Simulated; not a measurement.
# Mo2Ir6, PBE with spin-orbit coupling: a self-consistent calculation at fixed positions

Program: an electronic-structure code (development build), plane waves with its own PAW datasets. The cell is a known structure type with other elements put in, at an estimated volume. It was generated, and needn't be a real material.

## Input

Lengths are in Å, energies in eV and positions fractional. Keys for the starting density, mixing and convergence are left out.

```yaml
crystal:
  lattice:
    - [2.747889, 4.759478, 0.0]
    - [-2.747889, 4.759478, 0.0]
    - [0.0, 0.0, 4.381714]
  atoms:
    - { symbol: Mo, position: [0.3333, 0.3334, 0.25] }
    - { symbol: Mo, position: [0.6666, 0.6667, 0.75] }
    - { symbol: Ir, position: [0.833, 0.833, 0.25] }
    - { symbol: Ir, position: [0.167, 0.666, 0.75] }
    - { symbol: Ir, position: [0.334, 0.833, 0.25] }
    - { symbol: Ir, position: [0.167, 0.167, 0.75] }
    - { symbol: Ir, position: [0.833, 0.334, 0.25] }
    - { symbol: Ir, position: [0.666, 0.167, 0.75] }
kpoints:
  mp_grid: { grid: [4, 4, 4], shift: [0.0, 0.0, 0.5] }
magnetization:
  noncollinear: true
  spin_orbit: true
scf:
  occupations: { method: fermi_dirac }
hamiltonian:
  pseudopotentials: { kind: paw_fr }
  xc: pbe
basis:
  ecutwfc: 420
```

## Result

- Free energy: -81720.2094 eV per cell, -10215.0262 eV per atom (its zero depends on the PAW datasets)
- Energy extrapolated to zero smearing: -81720.1377 eV per cell
- Valence electrons: 130
- k-points at the start of the run: 14
- Spin: spinor wavefunctions, with every site's spin moment under 0.01 μB

Electrons near each atom are the smooth valence density's integral over a sphere (radii in Å: Mo 1.40, Ir 1.40). The spheres may overlap, only waves up to 11 Å⁻¹ are summed, and the values aren't ionic charges.

| Atom | Electrons |
|---|---|
| Mo 1 | 12.92 |
| Mo 2 | 12.92 |
| Ir 3 | 16.25 |
| Ir 4 | 16.25 |
| Ir 5 | 16.25 |
| Ir 6 | 16.25 |
| Ir 7 | 16.25 |
| Ir 8 | 16.25 |

Long-wave Fourier components of the smooth valence density, as its integral over the cell times exp(-iG·r), in electrons:

| h k l | d, Å | Re | Im |
|---|---|---|---|
| 0 1 0 | 4.760 | 2.50 | 0.00 |
| 1 0 0 | 4.760 | 2.50 | 0.00 |
| 1 1 0 | 4.760 | 2.51 | 0.00 |
| 0 1 1 | 3.224 | 4.16 | 0.00 |
| 0 1 -1 | 3.224 | -4.16 | 0.00 |
| 1 0 1 | 3.224 | 4.16 | 0.00 |
| 1 0 -1 | 3.224 | -4.16 | 0.00 |
| 1 1 1 | 3.224 | -4.15 | 0.00 |
| 1 1 -1 | 3.224 | 4.15 | 0.00 |
| 1 -1 0 | 2.748 | -4.15 | 0.01 |
| 1 2 0 | 2.748 | -4.15 | 0.00 |
| 2 1 0 | 2.748 | -4.15 | 0.00 |
| 0 2 0 | 2.380 | -28.2 | 0.00 |
| 2 0 0 | 2.380 | -28.2 | 0.00 |

This state isn't known to be the ground state.
